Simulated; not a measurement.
# As2Se4Li4O4C4H2, PBE: a self-consistent calculation at fixed positions

Program: an electronic-structure code (development build), plane waves with its own PAW datasets. The cell is a stack of two films. It was generated, and needn't be a real material.

## Input

Lengths are in Å, energies in eV and positions fractional. Keys for the starting density, mixing and convergence are left out.

```yaml
crystal:
  lattice:
    - [8.972352, 0.154593, -0.173694]
    - [-0.981436, 5.110053, 0.046285]
    - [-0.138756, 0.036337, 7.159222]
  atoms:
    - { symbol: As, position: [0.810395, 0.676704, 0.305944] }
    - { symbol: As, position: [0.042564, 0.22829, 0.047005] }
    - { symbol: Se, position: [0.581831, 0.56053, 0.470913] }
    - { symbol: Se, position: [0.813568, 0.108915, 0.216105] }
    - { symbol: Se, position: [0.419396, 0.959373, 0.081993] }
    - { symbol: Se, position: [0.189497, 0.314795, 0.338719] }
    - { symbol: Li, position: [0.196099, 0.824496, 0.355057] }
    - { symbol: Li, position: [0.430075, 0.460859, 0.099549] }
    - { symbol: O, position: [0.186823, 0.156693, 0.810057] }
    - { symbol: O, position: [0.587769, 0.491547, 0.731646] }
    - { symbol: O, position: [0.199516, 0.55408, 0.681143] }
    - { symbol: O, position: [0.574915, 0.099341, 0.863326] }
    - { symbol: C, position: [0.140894, 0.393073, 0.791519] }
    - { symbol: C, position: [0.629076, 0.254751, 0.754259] }
    - { symbol: C, position: [0.012227, 0.491606, 0.895991] }
    - { symbol: C, position: [0.762901, 0.15895, 0.651663] }
    - { symbol: H, position: [0.99059, 0.697811, 0.878219] }
    - { symbol: H, position: [0.782061, 0.944975, 0.661903] }
    - { symbol: Li, position: [0.193981, 0.926227, 0.62198] }
    - { symbol: Li, position: [0.579579, 0.718077, 0.92236] }
kpoints:
  mp_grid: { grid: [2, 4, 3], shift: [0.0, 0.0, 0.0] }
magnetization:
  spin_polarized: false
scf:
  occupations: { method: fermi_dirac }
  lower_state_search: "off"
hamiltonian:
  pseudopotentials: { kind: paw }
  xc: pbe
basis:
  ecutwfc: 420
```

## Result

- Free energy: -35703.2420 eV per cell, -1785.1621 eV per atom (its zero depends on the PAW datasets)
- Energy extrapolated to zero smearing: -35703.1106 eV per cell
- Valence electrons: 148
- k-points at the start of the run: 14
- Spin: not polarised

Electrons near each atom are the smooth valence density's integral over a sphere (radii in Å: As 1.40, Se 1.40, Li 1.40, O 0.95, C 1.06, H 0.66). The spheres may overlap, only waves up to 11 Å⁻¹ are summed, and the values aren't ionic charges.

| Atom | Electrons |
|---|---|
| As 1 | 14.00 |
| As 2 | 14.58 |
| Se 3 | 15.11 |
| Se 4 | 15.05 |
| Se 5 | 14.95 |
| Se 6 | 15.01 |
| Li 7 | 2.57 |
| Li 8 | 2.60 |
| O 9 | 5.83 |
| O 10 | 5.93 |
| O 11 | 6.04 |
| O 12 | 6.10 |
| C 13 | 5.49 |
| C 14 | 5.59 |
| C 15 | 4.21 |
| C 16 | 3.69 |
| H 17 | 0.80 |
| H 18 | 0.78 |
| Li 19 | 3.18 |
| Li 20 | 3.30 |

Long-wave Fourier components of the smooth valence density, as the integral over the cell of the density times exp(-iG·r), in electrons:

| h k l | d, Å | Re | Im |
|---|---|---|---|
| 1 0 0 | 8.836 | -0.13 | 3.41 |
| 0 0 1 | 7.155 | 7.73 | -20.7 |
| 1 0 -1 | 5.662 | -3.78 | 2.25 |
| 1 0 1 | 5.465 | 16.1 | -20.2 |
| 0 1 0 | 5.126 | -4.33 | -22.5 |
| 1 -1 0 | 4.806 | 14.2 | 20.6 |
| 2 0 0 | 4.418 | -7.31 | -21.4 |
| 0 1 1 | 4.189 | 30.3 | -24.8 |
| 0 1 -1 | 4.145 | 27.3 | -6.03 |
| 1 1 0 | 4.137 | -13.7 | -19.4 |
| 1 -1 -1 | 4.046 | -35.5 | 23.0 |
| 1 -1 1 | 3.935 | -14.3 | -1.08 |
| 2 0 -1 | 3.821 | -4.69 | 2.91 |
| 2 0 1 | 3.700 | 54.6 | 27.9 |

This state isn't known to be the ground state.
